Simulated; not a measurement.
# GaTe3Ru2La2, PBE: a self-consistent calculation at fixed positions

Program: an electronic-structure code (development build), plane waves with its own PAW datasets. The cell is a crystal's, with a point defect. It was generated, and needn't be a real material.

## Input

Lengths are in Å, energies in eV and positions fractional. Keys for the starting density, mixing and convergence are left out.

```yaml
crystal:
  lattice:
    - [4.147972, 0.055768, -0.061853]
    - [1.909095, -11.666505, 0.03508]
    - [0.062025, 0.022387, -4.07891]
  atoms:
    - { symbol: Ga, position: [0.949177, 0.14391, 0.757056] }
    - { symbol: Te, position: [0.07495, 0.85666, 0.213348] }
    - { symbol: Te, position: [0.574191, 0.859277, 0.740072] }
    - { symbol: Te, position: [0.423845, 0.14584, 0.243193] }
    - { symbol: Ru, position: [0.305841, 0.412984, 0.719763] }
    - { symbol: Ru, position: [0.689218, 0.591172, 0.244763] }
    - { symbol: La, position: [0.165918, 0.646279, 0.737333] }
    - { symbol: La, position: [0.823966, 0.35054, 0.24108] }
kpoints:
  mp_grid: { grid: [5, 2, 5], shift: [0.5, 0.0, 0.0] }
magnetization:
  spin_polarized: false
scf:
  occupations: { method: fermi_dirac }
  lower_state_search: "off"
hamiltonian:
  pseudopotentials: { kind: paw }
  xc: pbe
basis:
  ecutwfc: 420
```

## Result

- Free energy: -48978.3869 eV per cell, -6122.2984 eV per atom (its zero depends on the PAW datasets)
- Energy extrapolated to zero smearing: -48978.2264 eV per cell
- Valence electrons: 115
- k-points at the start of the run: 26
- Spin: not polarised

Electrons near each atom are the smooth valence density's integral over a sphere (radii in Å: Ga 1.40, Te 1.40, Ru 1.40, La 1.40). The spheres may overlap, only waves up to 11 Å⁻¹ are summed, and the values aren't ionic charges.

| Atom | Electrons |
|---|---|
| Ga 1 | 11.82 |
| Te 2 | 14.19 |
| Te 3 | 14.18 |
| Te 4 | 14.14 |
| Ru 5 | 15.02 |
| Ru 6 | 15.00 |
| La 7 | 8.47 |
| La 8 | 8.43 |

Long-wave Fourier components of the smooth valence density, as its integral over the cell times exp(-iG·r), in electrons:

| h k l | d, Å | Re | Im |
|---|---|---|---|
| 0 1 0 | 11.691 | -2.03 | 2.01 |
| 0 2 0 | 5.845 | -4.45 | 1.71 |
| 1 0 0 | 4.101 | -3.40 | -2.14 |
| 0 0 1 | 4.077 | 0.84 | -1.24 |
| 1 1 0 | 4.063 | -1.48 | -0.44 |
| 0 3 0 | 3.897 | -26.6 | 1.76 |
| 0 1 -1 | 3.863 | 1.40 | 1.86 |
| 0 1 1 | 3.837 | 5.40 | 1.09 |
| 1 -1 0 | 3.702 | 8.58 | -1.24 |
| 1 2 0 | 3.619 | 3.08 | 0.14 |
| 0 2 -1 | 3.361 | 9.36 | -1.92 |
| 0 2 1 | 3.328 | -12.1 | 0.54 |
| 1 -2 0 | 3.145 | -12.6 | 0.14 |
| 1 3 0 | 3.061 | -13.8 | 1.66 |

This state isn't known to be the ground state.
